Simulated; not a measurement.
# Si2, PBE: a self-consistent calculation at fixed positions

Program: an electronic-structure code (development build), plane waves with its own PAW datasets. The system is an isolated atom, molecule or cluster in a periodic box.

## Input

Lengths are in Å, energies in eV and positions fractional. Keys for the starting density, mixing and convergence are left out.

```yaml
crystal:
  lattice:
    - [10.611053, 0.0, 0.0]
    - [0.0, 6.324131, 0.0]
    - [0.0, 0.0, 8.672553]
  atoms:
    - { symbol: Si, position: [0.658254, 0.137926, 0.56293] }
    - { symbol: Si, position: [0.786185, 0.260755, 0.374166] }
kpoints:
  mp_grid: { grid: [1, 1, 1], shift: [0.0, 0.0, 0.0] }
magnetization:
  spin_polarized: false
scf:
  occupations: { method: fermi_dirac }
  lower_state_search: "off"
hamiltonian:
  pseudopotentials: { kind: paw }
  xc: pbe
basis:
  ecutwfc: 420
```

## Result

- Free energy: -1265.7095 eV per cell, -632.8548 eV per atom (its zero depends on the PAW datasets)
- Energy extrapolated to zero smearing: -1265.5253 eV per cell
- Valence electrons: 8
- k-points at the start of the run: 1
- Spin: not polarised

Electrons near each atom are the smooth valence density's integral over a sphere (radii in Å: Si 1.40). The spheres may overlap, only waves up to 11 Å⁻¹ are summed, and the values aren't ionic charges.

| Atom | Electrons |
|---|---|
| Si 1 | 2.88 |
| Si 2 | 2.88 |

Long-wave Fourier components of the smooth valence density, as its integral over the cell times exp(-iG·r), in electrons:

| h k l | d, Å | Re | Im |
|---|---|---|---|
| 1 0 0 | 10.611 | -1.14 | 6.47 |
| 0 0 1 | 8.673 | -5.48 | -1.10 |
| 1 0 1 | 6.715 | 2.16 | -5.54 |
| 1 0 -1 | 6.715 | -0.08 | -3.29 |
| 0 1 0 | 6.324 | 1.72 | -5.22 |
| 1 1 0 | 5.433 | 3.29 | 1.77 |
| 1 -1 0 | 5.433 | -5.29 | 0.77 |
| 2 0 0 | 5.306 | -3.33 | -1.21 |
| 0 1 1 | 5.110 | -2.45 | 4.33 |
| 0 1 -1 | 5.110 | -0.34 | 2.78 |
| 1 1 1 | 4.604 | -3.45 | -2.85 |
| 1 1 -1 | 4.604 | -0.89 | -0.27 |
| 1 -1 1 | 4.604 | 3.78 | 0.20 |
| 1 -1 -1 | 4.604 | 3.54 | -1.26 |

This state isn't known to be the ground state.
